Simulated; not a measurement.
# Rb2F6Ge, PBEsol: a self-consistent calculation at fixed positions

Program: an electronic-structure code (development build), plane waves with its own PAW datasets. The cell matches entry 4124692 of the Crystallography Open Database, at 1.033 times its volume per atom.

## Input

Lengths are in Å, energies in eV and positions fractional. Keys for the starting density, mixing and convergence are left out.

```yaml
crystal:
  lattice:
    - [5.883312, 0.0, 0.0]
    - [-2.941656, 5.0951, 0.0]
    - [0.0, 0.0, 4.842107]
  atoms:
    - { symbol: Rb, position: [0.3333, 0.6667, 0.695] }
    - { symbol: Rb, position: [0.6667, 0.3333, 0.305] }
    - { symbol: F, position: [0.144, 0.856, 0.213] }
    - { symbol: F, position: [0.144, 0.288, 0.213] }
    - { symbol: F, position: [0.712, 0.856, 0.213] }
    - { symbol: F, position: [0.856, 0.144, 0.787] }
    - { symbol: F, position: [0.288, 0.144, 0.787] }
    - { symbol: F, position: [0.856, 0.712, 0.787] }
    - { symbol: Ge, position: [0.0, 0.0, 0.0] }
kpoints:
  mp_grid: { grid: [4, 4, 4], shift: [0.0, 0.0, 0.5] }
magnetization:
  spin_polarized: false
scf:
  occupations: { method: fermi_dirac, width: 0.1055 }
  lower_state_search: "off"
hamiltonian:
  pseudopotentials: { kind: paw }
  xc: pbesol
basis:
  ecutwfc: 420
```

## Result

- Free energy: -15498.2903 eV per cell, -1722.0323 eV per atom (its zero depends on the PAW datasets)
- Energy extrapolated to zero smearing: -15498.2903 eV per cell
- Valence electrons: 74
- k-points at the start of the run: 20
- Spin: not polarised

Electrons near each atom are the smooth valence density's integral over a sphere (radii in Å: Rb 1.40, F 0.96, Ge 1.40). The spheres may overlap, only waves up to 11 Å⁻¹ are summed, and the values aren't ionic charges.

| Atom | Electrons |
|---|---|
| Rb 1 | 7.46 |
| Rb 2 | 7.46 |
| F 3 | 6.74 |
| F 4 | 6.74 |
| F 5 | 6.74 |
| F 6 | 6.74 |
| F 7 | 6.74 |
| F 8 | 6.74 |
| Ge 9 | 15.51 |

Long-wave Fourier components of the smooth valence density, as its integral over the cell times exp(-iG·r), in electrons:

| h k l | d, Å | Re | Im |
|---|---|---|---|
| 0 1 0 | 5.095 | 18.1 | 0.00 |
| 1 0 0 | 5.095 | 18.1 | 0.00 |
| 1 -1 0 | 5.095 | 18.1 | 0.00 |
| 0 0 1 | 4.842 | 16.1 | 0.00 |
| 0 1 1 | 3.510 | 13.3 | 0.00 |
| 0 1 -1 | 3.510 | 15.7 | 0.00 |
| 1 0 1 | 3.510 | 15.7 | 0.00 |
| 1 0 -1 | 3.510 | 13.3 | 0.00 |
| 1 -1 1 | 3.510 | 13.3 | 0.00 |
| 1 -1 -1 | 3.510 | 15.7 | 0.00 |
| 1 1 0 | 2.942 | 8.52 | 0.00 |
| 1 -2 0 | 2.942 | 8.52 | 0.00 |
| 2 -1 0 | 2.942 | 8.52 | 0.00 |
| 0 2 0 | 2.547 | -8.17 | 0.00 |

This state isn't known to be the ground state.
